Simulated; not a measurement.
# Zr2Cu, a composed functional: a self-consistent calculation at fixed positions

Program: an electronic-structure code (development build), plane waves with its own PAW datasets. The cell is a known structure type with other elements put in, at an estimated volume. It was generated, and needn't be a real material.

## Input

Lengths are in Å, energies in eV and positions fractional. Keys for the starting density, mixing and convergence are left out.

```yaml
crystal:
  lattice:
    - [0.0, 3.079687, 0.0]
    - [3.079687, 0.0, 0.0]
    - [1.539844, 1.539844, -5.40891]
  atoms:
    - { symbol: Zr, position: [0.34, 0.34, 0.32] }
    - { symbol: Zr, position: [0.66, 0.66, 0.68] }
    - { symbol: Cu, position: [0.0, 0.0, 0.0] }
kpoints:
  mp_grid: { grid: [4, 4, 2], shift: [0, 0, 0] }
magnetization:
  spin_polarized: false
scf:
  occupations: { method: fermi_dirac, width: 0.0185 }
hamiltonian:
  pseudopotentials: { kind: paw }
  xc:
    exchange: pbe
    correlation: pbe
    exx: { coeff: 0.213, omega: 0.21 }
basis:
  ecutwfc: 420
```

## Result

The hybrid ran on the mesh above. Its free energy and density were then corrected to a 6×6×4 mesh, by adding the change that a PBE run showed between the two meshes.

- Free energy: -14995.6727 eV per cell, -4998.5576 eV per atom (its zero depends on the PAW datasets)
- Valence electrons: 43
- k-points at the start of the run: 14
- Spin: not polarised

Electrons near each atom are the smooth valence density's integral over a sphere (radii in Å: Zr 1.40, Cu 1.40). The spheres may overlap, only waves up to 11 Å⁻¹ are summed, and the values aren't ionic charges.

| Atom | Electrons |
|---|---|
| Zr 1 | 10.24 |
| Zr 2 | 10.24 |
| Cu 3 | 18.85 |

Long-wave Fourier components of the smooth valence density, as its integral over the cell times exp(-iG·r), in electrons:

| h k l | d, Å | Re | Im |
|---|---|---|---|
| 0 0 1 | 5.409 | 9.28 | 0.00 |
| 0 1 0 | 2.962 | 8.33 | 0.00 |
| 0 1 1 | 2.962 | 8.33 | 0.00 |
| 1 0 0 | 2.962 | 8.33 | 0.00 |
| 1 0 1 | 2.962 | 8.33 | 0.00 |
| 0 0 2 | 2.704 | 7.41 | 0.00 |
| 0 1 2 | 2.342 | 21.0 | 0.00 |
| 0 1 -1 | 2.342 | 21.0 | 0.00 |
| 1 0 2 | 2.342 | 21.0 | 0.00 |
| 1 0 -1 | 2.342 | 21.0 | 0.00 |
| 1 1 1 | 2.178 | 19.5 | 0.00 |
| 1 -1 0 | 2.178 | 19.5 | 0.00 |
| 1 1 0 | 2.020 | 8.79 | 0.00 |
| 1 -1 1 | 2.020 | 8.78 | 0.00 |

This state isn't known to be the ground state.
